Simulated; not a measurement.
# Cd3Li, a composed functional: a self-consistent calculation at fixed positions

Program: an electronic-structure code (development build), plane waves with its own PAW datasets. The cell is a known structure type with other elements put in, then strained and with its atoms displaced. It was generated, and needn't be a real material.

## Input

Lengths are in Å, energies in eV and positions fractional. Keys for the starting density, mixing and convergence are left out.

```yaml
crystal:
  lattice:
    - [4.063101, 0.012148, 0.015344]
    - [0.012148, 4.073018, 0.004662]
    - [0.015344, 0.004662, 4.046692]
  atoms:
    - { symbol: Cd, position: [0.004274, 0.500568, 0.504849] }
    - { symbol: Cd, position: [0.49738, 0.995156, 0.489953] }
    - { symbol: Cd, position: [0.507359, 0.50511, 0.997649] }
    - { symbol: Li, position: [0.9919, 0.995121, 0.004137] }
kpoints:
  mp_grid: { grid: [3, 3, 3], shift: [0, 0, 0] }
magnetization:
  spin_polarized: false
scf:
  occupations: { method: methfessel_paxton, width: 0.0109 }
hamiltonian:
  pseudopotentials: { kind: paw }
  xc:
    exchange: hjs_pbesol
    correlation: pbesol
    exx: { coeff: 0.348, omega: 0.243 }
basis:
  ecutwfc: 420
```

## Result

The hybrid ran on the mesh above. Its free energy and density were then corrected to a 5×5×5 mesh, by adding the change that a PBEsol run showed between the two meshes.

- Free energy: -24851.4589 eV per cell, -6212.8647 eV per atom (its zero depends on the PAW datasets)
- Valence electrons: 63
- k-points at the start of the run: 14
- Spin: not polarised

Electrons near each atom are the smooth valence density's integral over a sphere (radii in Å: Cd 1.40, Li 1.40). The spheres may overlap, only waves up to 11 Å⁻¹ are summed, and the values aren't ionic charges.

| Atom | Electrons |
|---|---|
| Cd 1 | 18.94 |
| Cd 2 | 18.94 |
| Cd 3 | 18.94 |
| Li 4 | 2.91 |

Long-wave Fourier components of the smooth valence density, as its integral over the cell times exp(-iG·r), in electrons:

| h k l | d, Å | Re | Im |
|---|---|---|---|
| 0 1 0 | 4.073 | -13.6 | 1.12 |
| 1 0 0 | 4.063 | -13.6 | 0.16 |
| 0 0 1 | 4.047 | -13.6 | -0.34 |
| 1 1 0 | 2.885 | -11.3 | -1.10 |
| 1 0 1 | 2.878 | -11.3 | 2.25 |
| 0 1 1 | 2.874 | -11.2 | -1.43 |
| 1 -1 0 | 2.868 | -11.2 | 0.34 |
| 0 1 -1 | 2.867 | -11.2 | 1.50 |
| 1 0 -1 | 2.856 | -11.2 | 0.28 |
| 1 1 1 | 2.357 | 34.6 | -0.07 |
| 1 -1 1 | 2.344 | 34.5 | -0.05 |
| 1 1 -1 | 2.341 | 34.4 | -1.03 |
| 1 -1 -1 | 2.336 | 34.4 | -1.01 |
| 0 2 0 | 2.037 | 29.8 | -0.01 |

This state isn't known to be the ground state.
